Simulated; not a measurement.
# DyC2, r2SCAN: a self-consistent calculation at fixed positions

Program: an electronic-structure code (development build), plane waves with its own PAW datasets. The cell is a known structure type with other elements put in, then strained and with its atoms displaced. It was generated, and needn't be a real material.

## Input

Lengths are in Å, energies in eV and positions fractional. Keys for the starting density, mixing and convergence are left out.

```yaml
crystal:
  lattice:
    - [-0.016471, 3.748476, 0.128724]
    - [3.75836, -0.016471, -0.019214]
    - [1.88716, 1.757369, -3.124615]
  atoms:
    - { symbol: Dy, position: [0.02447, 0.01281, 0.954828] }
    - { symbol: C, position: [0.424823, 0.373686, 0.209787] }
    - { symbol: C, position: [0.590813, 0.620361, 0.769742] }
kpoints:
  mp_grid: { grid: [5, 6, 6], shift: [0.5, 0.5, 0.5] }
magnetization:
  spin_polarized: false
scf:
  occupations: { method: fermi_dirac }
  lower_state_search: standard
hamiltonian:
  pseudopotentials: { kind: paw }
  xc: r2scan
basis:
  ecutwfc: 500
```

## Result

- Free energy: -11117.2890 eV per cell, -3705.7630 eV per atom (its zero depends on the PAW datasets)
- Energy extrapolated to zero smearing: -11117.1510 eV per cell
- Valence electrons: 28
- k-points at the start of the run: 90
- Spin: not polarised

Electrons near each atom are the smooth valence density's integral over a sphere (radii in Å: Dy 1.40, C 1.06). The spheres may overlap, only waves up to 11 Å⁻¹ are summed, and the values aren't ionic charges.

| Atom | Electrons |
|---|---|
| Dy 1 | 17.82 |
| C 2 | 3.99 |
| C 3 | 3.97 |

Long-wave Fourier components of the smooth valence density, as its integral over the cell times exp(-iG·r), in electrons:

| h k l | d, Å | Re | Im |
|---|---|---|---|
| 1 0 0 | 3.324 | 8.83 | -1.85 |
| 0 1 1 | 3.248 | 8.86 | 2.35 |
| 0 1 0 | 3.220 | 9.62 | -1.13 |
| 0 0 1 | 3.174 | 13.3 | 3.72 |
| 1 0 1 | 3.131 | 9.73 | 1.64 |
| 1 -1 0 | 2.663 | 15.5 | -1.12 |
| 1 1 1 | 2.641 | 15.5 | 0.70 |
| 1 -1 -1 | 2.098 | 9.62 | -3.32 |
| 1 1 0 | 2.072 | 9.40 | -2.10 |
| 1 1 2 | 1.990 | 8.32 | 2.83 |
| 1 -1 1 | 1.986 | 8.21 | 1.79 |
| 1 0 -1 | 1.898 | 7.96 | -3.47 |
| 0 2 1 | 1.879 | 9.91 | 1.18 |
| 2 0 1 | 1.871 | 9.82 | -0.25 |

This state isn't known to be the ground state.
